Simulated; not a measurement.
# Sm2Na6, PBE: a self-consistent calculation at fixed positions

Program: an electronic-structure code (development build), plane waves with its own PAW datasets. The cell is a known structure type with other elements put in, at an estimated volume. It was generated, and needn't be a real material.

## Input

Lengths are in Å, energies in eV and positions fractional. Keys for the starting density, mixing and convergence are left out.

```yaml
crystal:
  lattice:
    - [5.23632034, 0.0, 0.0]
    - [-2.61816067, 4.53479014, 0.0]
    - [0.0, 0.0, 9.24978113]
  atoms:
    - { symbol: Sm, position: [0.3333, 0.6667, 0.25] }
    - { symbol: Sm, position: [0.6666, 0.3333, 0.75] }
    - { symbol: Na, position: [0.0, 0.0, 0.25] }
    - { symbol: Na, position: [0.0, 0.0, 0.75] }
    - { symbol: Na, position: [0.3333, 0.6667, 0.583] }
    - { symbol: Na, position: [0.6666, 0.3333, 0.083] }
    - { symbol: Na, position: [0.3333, 0.6667, 0.917] }
    - { symbol: Na, position: [0.6667, 0.3334, 0.417] }
kpoints:
  mp_grid: { grid: [4, 4, 2], shift: [0.0, 0.0, 0.5] }
magnetization:
  spin_polarized: true
scf:
  occupations: { method: methfessel_paxton, width: 0.0446 }
hamiltonian:
  pseudopotentials: { kind: paw }
  xc: pbe
basis:
  ecutwfc: 420
```

## Result

- Free energy: -25402.2842 eV per cell, -3175.2855 eV per atom (its zero depends on the PAW datasets)
- Energy extrapolated to zero smearing: -25402.2815 eV per cell
- Valence electrons: 86
- k-points at the start of the run: 16
- Spin: collinear
- Total spin moment of the cell: about 14.7 μB

Electrons near each atom are the smooth valence density's integral over a sphere (radii in Å: Sm 1.40, Na 1.40). The spheres may overlap, only waves up to 11 Å⁻¹ are summed, and the values aren't ionic charges. The spin moments are the program's own, from other spheres that don't overlap.

| Atom | Electrons | Spin moment, μB |
|---|---|---|
| Sm 1 | 13.87 | 6.05 |
| Sm 2 | 13.87 | 6.05 |
| Na 3 | 8.42 | 0.13 |
| Na 4 | 8.42 | 0.13 |
| Na 5 | 8.42 | 0.10 |
| Na 6 | 8.42 | 0.10 |
| Na 7 | 8.42 | 0.10 |
| Na 8 | 8.42 | 0.10 |

Long-wave Fourier components of the smooth valence density, as its integral over the cell times exp(-iG·r), in electrons:

| h k l | d, Å | Re | Im |
|---|---|---|---|
| 0 0 2 | 4.625 | -23.6 | 0.00 |
| 0 1 0 | 4.535 | -11.7 | 0.00 |
| 1 -1 0 | 4.535 | -11.7 | -0.01 |
| 1 0 0 | 4.535 | -11.7 | -0.01 |
| 0 1 1 | 4.072 | 6.31 | 0.00 |
| 0 1 -1 | 4.072 | -6.30 | 0.00 |
| 1 -1 1 | 4.072 | 6.30 | 0.00 |
| 1 -1 -1 | 4.072 | -6.30 | 0.00 |
| 1 0 1 | 4.072 | -6.30 | -0.01 |
| 1 0 -1 | 4.072 | 6.30 | 0.00 |
| 0 1 2 | 3.238 | -11.0 | 0.00 |
| 0 1 -2 | 3.238 | -11.0 | 0.00 |
| 1 -1 2 | 3.238 | -11.0 | 0.00 |
| 1 -1 -2 | 3.238 | -11.0 | 0.00 |

A later search on this cell and these settings reached a state 8.7 meV per atom lower, so the state above isn't the ground state. An open f shell has many self-consistent states, and a run often ends in a higher one.
